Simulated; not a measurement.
# Bi4Pt6S4, r2SCAN: a self-consistent calculation at fixed positions

Program: an electronic-structure code (development build), plane waves with its own PAW datasets. The cell is a known structure type with other elements put in, at an estimated volume, with no exact symmetry. It was generated, and needn't be a real material.

## Input

Lengths are in Å, energies in eV and positions fractional. Keys for the starting density, mixing and convergence are left out.

```yaml
crystal:
  lattice:
    - [-4.29755621, 4.52874649, 4.31464236]
    - [4.1893329, -4.46929435, 4.1469669]
    - [4.2216322, 4.39337033, -4.25518921]
  atoms:
    - { symbol: Bi, position: [0.494946, 0.991941, 0.487474] }
    - { symbol: Bi, position: [0.006244, 0.011876, 0.015284] }
    - { symbol: Bi, position: [0.004319, 0.492331, 0.489377] }
    - { symbol: Bi, position: [0.492963, 0.498507, 0.990603] }
    - { symbol: Pt, position: [0.263944, 0.533246, 0.307489] }
    - { symbol: Pt, position: [0.744922, 0.973446, 0.235122] }
    - { symbol: Pt, position: [0.28753, 0.247679, 0.54521] }
    - { symbol: Pt, position: [0.210607, 0.746608, 0.962136] }
    - { symbol: Pt, position: [0.546945, 0.289819, 0.246897] }
    - { symbol: Pt, position: [0.958729, 0.221848, 0.748461] }
    - { symbol: S, position: [0.936428, 0.508595, 0.998848] }
    - { symbol: S, position: [0.981705, 0.932909, 0.489626] }
    - { symbol: S, position: [0.554404, 0.550746, 0.546528] }
    - { symbol: S, position: [0.496084, 0.010086, 0.962133] }
kpoints:
  mp_grid: { grid: [3, 3, 3], shift: [0.5, 0.0, 0.5] }
magnetization:
  spin_polarized: false
scf:
  occupations: { method: fermi_dirac }
  lower_state_search: "off"
hamiltonian:
  pseudopotentials: { kind: paw }
  xc: r2scan
basis:
  ecutwfc: 500
```

## Result

- Free energy: -128492.3849 eV per cell, -9178.0275 eV per atom (its zero depends on the PAW datasets)
- Energy extrapolated to zero smearing: -128492.3238 eV per cell
- Valence electrons: 192
- k-points at the start of the run: 14
- Spin: not polarised

Electrons near each atom are the smooth valence density's integral over a sphere (radii in Å: Bi 1.40, Pt 1.40, S 1.32). The spheres may overlap, only waves up to 11 Å⁻¹ are summed, and the values aren't ionic charges.

| Atom | Electrons |
|---|---|
| Bi 1 | 12.73 |
| Bi 2 | 12.67 |
| Bi 3 | 12.74 |
| Bi 4 | 12.73 |
| Pt 5 | 17.03 |
| Pt 6 | 17.00 |
| Pt 7 | 17.02 |
| Pt 8 | 17.06 |
| Pt 9 | 17.21 |
| Pt 10 | 16.99 |
| S 11 | 5.36 |
| S 12 | 5.40 |
| S 13 | 5.49 |
| S 14 | 5.60 |

Long-wave Fourier components of the smooth valence density, as its integral over the cell times exp(-iG·r), in electrons:

| h k l | d, Å | Re | Im |
|---|---|---|---|
| 1 0 0 | 6.179 | -1.68 | -19.8 |
| 1 -1 0 | 6.172 | -1.60 | 21.8 |
| 0 1 -1 | 6.098 | -0.28 | 21.8 |
| 0 0 1 | 6.066 | -3.68 | -22.2 |
| 1 0 -1 | 6.041 | -2.38 | -21.1 |
| 0 1 0 | 5.889 | -1.31 | -22.2 |
| 1 -1 1 | 4.460 | 2.47 | -4.00 |
| 1 1 -1 | 4.229 | 3.09 | -0.66 |
| 1 -1 -1 | 4.204 | 1.03 | -5.54 |
| 2 -1 0 | 3.626 | -10.3 | 24.3 |
| 1 -2 1 | 3.560 | -9.90 | -23.8 |
| 0 1 -2 | 3.551 | 11.9 | 31.9 |
| 1 0 1 | 3.551 | 12.5 | 27.1 |
| 2 0 -1 | 3.535 | 14.7 | -26.7 |

This state isn't known to be the ground state.
